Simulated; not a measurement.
# Eu2As2Ag2, PBE: a self-consistent calculation at fixed positions

Program: an electronic-structure code (development build), plane waves with its own PAW datasets. The cell matches entry 7209306 of the Crystallography Open Database, at 1.024 times its volume per atom.

## Input

Lengths are in Å, energies in eV and positions fractional. Keys for the starting density, mixing and convergence are left out.

```yaml
crystal:
  lattice:
    - [4.55131096, 0.0, 0.0]
    - [-2.27565548, 3.94155018, 0.0]
    - [0.0, 0.0, 8.17038927]
  atoms:
    - { symbol: Eu, position: [0.0, 0.0, 0.0] }
    - { symbol: Eu, position: [0.0, 0.0, 0.5] }
    - { symbol: As, position: [0.3333, 0.6667, 0.25] }
    - { symbol: As, position: [0.6666, 0.3333, 0.75] }
    - { symbol: Ag, position: [0.3333, 0.6667, 0.75] }
    - { symbol: Ag, position: [0.6666, 0.3333, 0.25] }
kpoints:
  mp_grid: { grid: [5, 5, 3], shift: [0.0, 0.0, 0.0] }
magnetization:
  spin_polarized: true
scf:
  occupations: { method: cold, width: 0.0386 }
hamiltonian:
  pseudopotentials: { kind: paw }
  xc: pbe
basis:
  ecutwfc: 420
```

## Result

- Free energy: -42431.0777 eV per cell, -7071.8463 eV per atom (its zero depends on the PAW datasets)
- Energy extrapolated to zero smearing: -42431.0785 eV per cell
- Valence electrons: 102
- k-points at the start of the run: 18
- Spin: collinear
- Total spin moment of the cell: about 14.0 μB

Electrons near each atom are the smooth valence density's integral over a sphere (radii in Å: Eu 1.40, As 1.40, Ag 1.40). The spheres may overlap, only waves up to 11 Å⁻¹ are summed, and the values aren't ionic charges. The spin moments are the program's own, from other spheres that don't overlap.

| Atom | Electrons | Spin moment, μB |
|---|---|---|
| Eu 1 | 14.76 | 6.84 |
| Eu 2 | 14.76 | 6.84 |
| As 3 | 14.10 | -0.05 |
| As 4 | 14.10 | -0.05 |
| Ag 5 | 18.16 | 0.00 |
| Ag 6 | 18.16 | 0.00 |

Long-wave Fourier components of the smooth valence density, as its integral over the cell times exp(-iG·r), in electrons:

| h k l | d, Å | Re | Im |
|---|---|---|---|
| 0 0 2 | 4.085 | -29.7 | 0.00 |
| 1 0 0 | 3.942 | -2.90 | -0.01 |
| 1 -1 0 | 3.942 | -2.90 | -0.01 |
| 0 1 0 | 3.942 | -2.89 | 0.00 |
| 1 0 1 | 3.550 | 4.98 | 0.00 |
| 1 0 -1 | 3.550 | -4.98 | 0.00 |
| 1 -1 1 | 3.550 | -4.98 | 0.00 |
| 1 -1 -1 | 3.550 | 4.98 | 0.00 |
| 0 1 1 | 3.550 | -4.98 | 0.00 |
| 0 1 -1 | 3.550 | 4.98 | 0.00 |
| 1 0 2 | 2.837 | 40.3 | 0.01 |
| 1 0 -2 | 2.837 | 40.3 | 0.01 |
| 1 -1 2 | 2.837 | 40.3 | 0.01 |
| 1 -1 -2 | 2.837 | 40.3 | 0.01 |

This state isn't known to be the ground state.
